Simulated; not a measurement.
# CrS2Tl, a composed functional: a self-consistent calculation at fixed positions

Program: an electronic-structure code (development build), plane waves with its own PAW datasets. The cell is a crystal's, with a point defect. It was generated, and needn't be a real material.

## Input

Lengths are in Å, energies in eV and positions fractional. Keys for the starting density, mixing and convergence are left out.

```yaml
crystal:
  lattice:
    - [3.56483, -0.000864, -0.003543]
    - [-1.783163, 3.053956, -0.033254]
    - [-1.789981, 0.934744, 7.439937]
  atoms:
    - { symbol: Cr, position: [0.163328, 0.835651, 0.492139], spin: 3.0 }
    - { symbol: S, position: [0.383981, 0.603913, 0.177248] }
    - { symbol: Tl, position: [0.00585, 0.004343, 0.003048] }
    - { symbol: S, position: [0.595209, 0.36888, 0.835501] }
kpoints:
  mp_grid: { grid: [4, 4, 1], shift: [0, 0, 0] }
magnetization:
  spin_polarized: true
scf:
  occupations: { method: fermi_dirac }
hamiltonian:
  pseudopotentials: { kind: paw }
  xc: { exchange: pbesol, correlation: pbesol, exx: { coeff: 0.091 } }
basis:
  ecutwfc: 420
```

## Result

The hybrid ran on the mesh above. Its free energy and density were then corrected to a 6×6×3 mesh, by adding the change that a PBEsol run showed between the two meshes.

- Free energy: -16433.0887 eV per cell, -4108.2722 eV per atom (its zero depends on the PAW datasets)
- Valence electrons: 39
- k-points at the start of the run: 10
- Spin: collinear
- Total spin moment of the cell: about 5.0 μB

Electrons near each atom are the smooth valence density's integral over a sphere (radii in Å: Cr 1.40, S 1.32, Tl 1.40). The spheres may overlap, only waves up to 11 Å⁻¹ are summed, and the values aren't ionic charges. The spin moments are the program's own, from other spheres that don't overlap.

| Atom | Electrons | Spin moment, μB |
|---|---|---|
| Cr 1 | 12.66 | 4.38 |
| S 2 | 5.57 | -0.01 |
| Tl 3 | 11.86 | 0.01 |
| S 4 | 5.59 | -0.01 |

Long-wave Fourier components of the smooth valence density, as its integral over the cell times exp(-iG·r), in electrons:

| h k l | d, Å | Re | Im |
|---|---|---|---|
| 0 0 1 | 7.448 | 3.64 | -1.06 |
| 0 0 2 | 3.724 | 14.9 | 1.04 |
| 1 -1 -1 | 3.046 | 7.58 | 8.15 |
| 1 0 0 | 3.044 | 7.63 | -8.66 |
| 0 1 0 | 3.034 | 7.84 | 7.61 |
| 1 0 -1 | 2.977 | 3.25 | 8.25 |
| 1 -1 0 | 2.976 | 3.32 | -8.38 |
| 0 1 1 | 2.928 | 3.58 | -8.45 |
| 0 1 -1 | 2.705 | -2.83 | -7.91 |
| 1 -1 -2 | 2.686 | -2.71 | -7.38 |
| 1 0 1 | 2.681 | -2.77 | 6.83 |
| 1 0 -2 | 2.551 | 12.9 | -7.12 |
| 1 -1 1 | 2.547 | 12.8 | 7.28 |
| 0 1 2 | 2.495 | 12.5 | 7.20 |

This state isn't known to be the ground state.
